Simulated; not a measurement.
# SB6TlC, RPBE: a self-consistent calculation at fixed positions

Program: an electronic-structure code (development build), plane waves with its own PAW datasets. The cell is a stack of two films. It was generated, and needn't be a real material.

## Input

Lengths are in Å, energies in eV and positions fractional. Keys for the starting density, mixing and convergence are left out.

```yaml
crystal:
  lattice:
    - [3.87806, 0.008523, -0.001958]
    - [-0.008523, -3.870235, -0.003358]
    - [-0.004085, 0.007004, 8.088516]
  atoms:
    - { symbol: S, position: [0.672974, 0.656723, 0.308291] }
    - { symbol: B, position: [0.469563, 0.180667, 0.072738] }
    - { symbol: B, position: [0.895344, 0.166065, 0.061599] }
    - { symbol: B, position: [0.158783, 0.167529, 0.21343] }
    - { symbol: B, position: [0.190621, 0.200325, 0.401294] }
    - { symbol: B, position: [0.168848, 0.470829, 0.063581] }
    - { symbol: B, position: [0.181317, 0.900192, 0.073925] }
    - { symbol: Tl, position: [0.520396, 0.253951, 0.849497] }
    - { symbol: C, position: [0.010686, 0.769793, 0.601] }
kpoints:
  mp_grid: { grid: [5, 5, 3], shift: [0.5, 0.5, 0.0] }
magnetization:
  spin_polarized: false
scf:
  occupations: { method: methfessel_paxton, width: 0.0226 }
  lower_state_search: "off"
hamiltonian:
  pseudopotentials: { kind: paw }
  xc: rpbe
basis:
  ecutwfc: 420
```

## Result

- Free energy: -13540.6290 eV per cell, -1504.5143 eV per atom (its zero depends on the PAW datasets)
- Energy extrapolated to zero smearing: -13540.6291 eV per cell
- Valence electrons: 41
- k-points at the start of the run: 38
- Spin: not polarised

Electrons near each atom are the smooth valence density's integral over a sphere (radii in Å: S 1.32, B 1.15, Tl 1.40, C 1.06). The spheres may overlap, only waves up to 11 Å⁻¹ are summed, and the values aren't ionic charges.

| Atom | Electrons |
|---|---|
| S 1 | 4.92 |
| B 2 | 4.28 |
| B 3 | 4.01 |
| B 4 | 4.11 |
| B 5 | 2.46 |
| B 6 | 3.72 |
| B 7 | 4.00 |
| Tl 8 | 11.63 |
| C 9 | 2.92 |

Long-wave Fourier components of the smooth valence density, as its integral over the cell times exp(-iG·r), in electrons:

| h k l | d, Å | Re | Im |
|---|---|---|---|
| 0 0 1 | 8.088 | 10.2 | -1.98 |
| 0 0 2 | 4.044 | -0.59 | 2.86 |
| 1 0 0 | 3.878 | -4.39 | -1.75 |
| 0 1 0 | 3.870 | 1.12 | -8.87 |
| 1 0 -1 | 3.498 | -3.71 | 3.63 |
| 1 0 1 | 3.495 | -6.56 | -6.75 |
| 0 1 -1 | 3.494 | -2.91 | -8.83 |
| 0 1 1 | 3.489 | 5.40 | -9.05 |
| 1 0 -2 | 2.800 | 6.62 | 6.92 |
| 0 1 -2 | 2.799 | -4.61 | 2.67 |
| 1 0 2 | 2.798 | 0.34 | -11.2 |
| 0 1 2 | 2.794 | 6.90 | -1.33 |
| 1 -1 0 | 2.745 | 2.81 | -8.25 |
| 1 1 0 | 2.733 | -0.36 | 5.15 |

This state isn't known to be the ground state.
